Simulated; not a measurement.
# Cs4Fe2Cl11BrLi2, PBE: a self-consistent calculation at fixed positions

Program: an electronic-structure code (development build), plane waves with its own PAW datasets. The cell is a crystal's, with a point defect. It was generated, and needn't be a real material.

## Input

Lengths are in Å, energies in eV and positions fractional. Keys for the starting density, mixing and convergence are left out.

```yaml
crystal:
  lattice:
    - [-5.299134, 10.483009, 4.958565]
    - [4.9766, -0.269902, 5.175833]
    - [4.990173, 5.228762, -0.283475]
  atoms:
    - { symbol: Cs, position: [0.373566, 0.122461, 0.754473] }
    - { symbol: Cs, position: [0.876682, 0.633576, 0.748999] }
    - { symbol: Cs, position: [0.126447, 0.378035, 0.247502] }
    - { symbol: Cs, position: [0.622684, 0.876689, 0.252785] }
    - { symbol: Fe, position: [0.995914, 0.993307, 0.996037], spin: 4.0 }
    - { symbol: Fe, position: [0.501841, 0.50198, 0.001876], spin: -4.0 }
    - { symbol: Cl, position: [0.385082, 0.160817, 0.231052] }
    - { symbol: Cl, position: [0.883811, 0.656742, 0.23507] }
    - { symbol: Cl, position: [0.112135, 0.35983, 0.767947] }
    - { symbol: Cl, position: [0.61608, 0.841716, 0.772298] }
    - { symbol: Cl, position: [0.113253, 0.885996, 0.773566] }
    - { symbol: Cl, position: [0.60911, 0.391273, 0.769629] }
    - { symbol: Cl, position: [0.386489, 0.626776, 0.212258] }
    - { symbol: Cl, position: [0.888696, 0.123546, 0.222085] }
    - { symbol: Cl, position: [0.3804, 0.623692, 0.774481] }
    - { symbol: Cl, position: [0.887069, 0.119247, 0.769188] }
    - { symbol: Br, position: [0.116367, 0.876664, 0.231672] }
    - { symbol: Cl, position: [0.616701, 0.387343, 0.226155] }
    - { symbol: Li, position: [0.250508, 0.743939, 0.490348] }
    - { symbol: Li, position: [0.749375, 0.253545, 0.499967] }
kpoints:
  mp_grid: { grid: [2, 3, 3], shift: [0.5, 0.5, 0.0] }
magnetization:
  spin_polarized: true
scf:
  occupations: { method: gaussian, width: 0.0117 }
hamiltonian:
  pseudopotentials: { kind: paw }
  xc: pbe
total_charge: -1
basis:
  ecutwfc: 420
```

## Result

- Free energy: -46735.7070 eV per cell, -2336.7854 eV per atom (its zero depends on the PAW datasets)
- Energy extrapolated to zero smearing: -46735.7059 eV per cell
- Valence electrons: 159
- k-points at the start of the run: 9
- Spin: collinear
- Total spin moment of the cell: about 0.0 μB

Electrons near each atom are the smooth valence density's integral over a sphere (radii in Å: Cs 1.40, Fe 1.40, Cl 1.28, Br 1.40, Li 1.40). The spheres may overlap, only waves up to 11 Å⁻¹ are summed, and the values aren't ionic charges. The spin moments are the program's own, from other spheres that don't overlap.

| Atom | Electrons | Spin moment, μB |
|---|---|---|
| Cs 1 | 6.69 | 0.00 |
| Cs 2 | 6.70 | 0.00 |
| Cs 3 | 6.70 | 0.00 |
| Cs 4 | 6.69 | 0.00 |
| Fe 5 | 15.36 | 3.55 |
| Fe 6 | 15.37 | -3.58 |
| Cl 7 | 6.25 | -0.07 |
| Cl 8 | 6.25 | 0.08 |
| Cl 9 | 6.23 | 0.06 |
| Cl 10 | 6.25 | -0.07 |
| Cl 11 | 6.27 | 0.10 |
| Cl 12 | 6.27 | -0.09 |
| Cl 13 | 6.28 | -0.09 |
| Cl 14 | 6.26 | 0.08 |
| Cl 15 | 6.23 | -0.07 |
| Cl 16 | 6.25 | 0.08 |
| Br 17 | 6.16 | 0.07 |
| Cl 18 | 6.25 | -0.07 |
| Li 19 | 2.34 | 0.00 |
| Li 20 | 2.28 | 0.00 |

Long-wave Fourier components of the smooth valence density, as its integral over the cell times exp(-iG·r), in electrons:

| h k l | d, Å | Re | Im |
|---|---|---|---|
| 1 0 0 | 11.978 | 0.12 | 0.11 |
| 1 0 1 | 6.447 | -0.48 | 0.87 |
| 0 1 0 | 6.398 | -0.96 | 1.97 |
| 0 0 1 | 6.164 | 34.2 | 0.45 |
| 1 -1 0 | 6.141 | 31.9 | 0.39 |
| 0 1 1 | 6.005 | -0.97 | 1.67 |
| 2 0 0 | 5.989 | 33.5 | 0.73 |
| 1 1 1 | 5.740 | 33.1 | 0.73 |
| 2 0 1 | 5.290 | 31.8 | 1.95 |
| 1 1 0 | 5.250 | 31.1 | 0.43 |
| 1 -1 -1 | 5.060 | 31.5 | -0.10 |
| 1 0 -1 | 4.849 | -0.95 | -1.06 |
| 2 -1 0 | 4.848 | 0.07 | 2.17 |
| 2 1 1 | 4.617 | -0.34 | 1.75 |

This state isn't known to be the ground state.
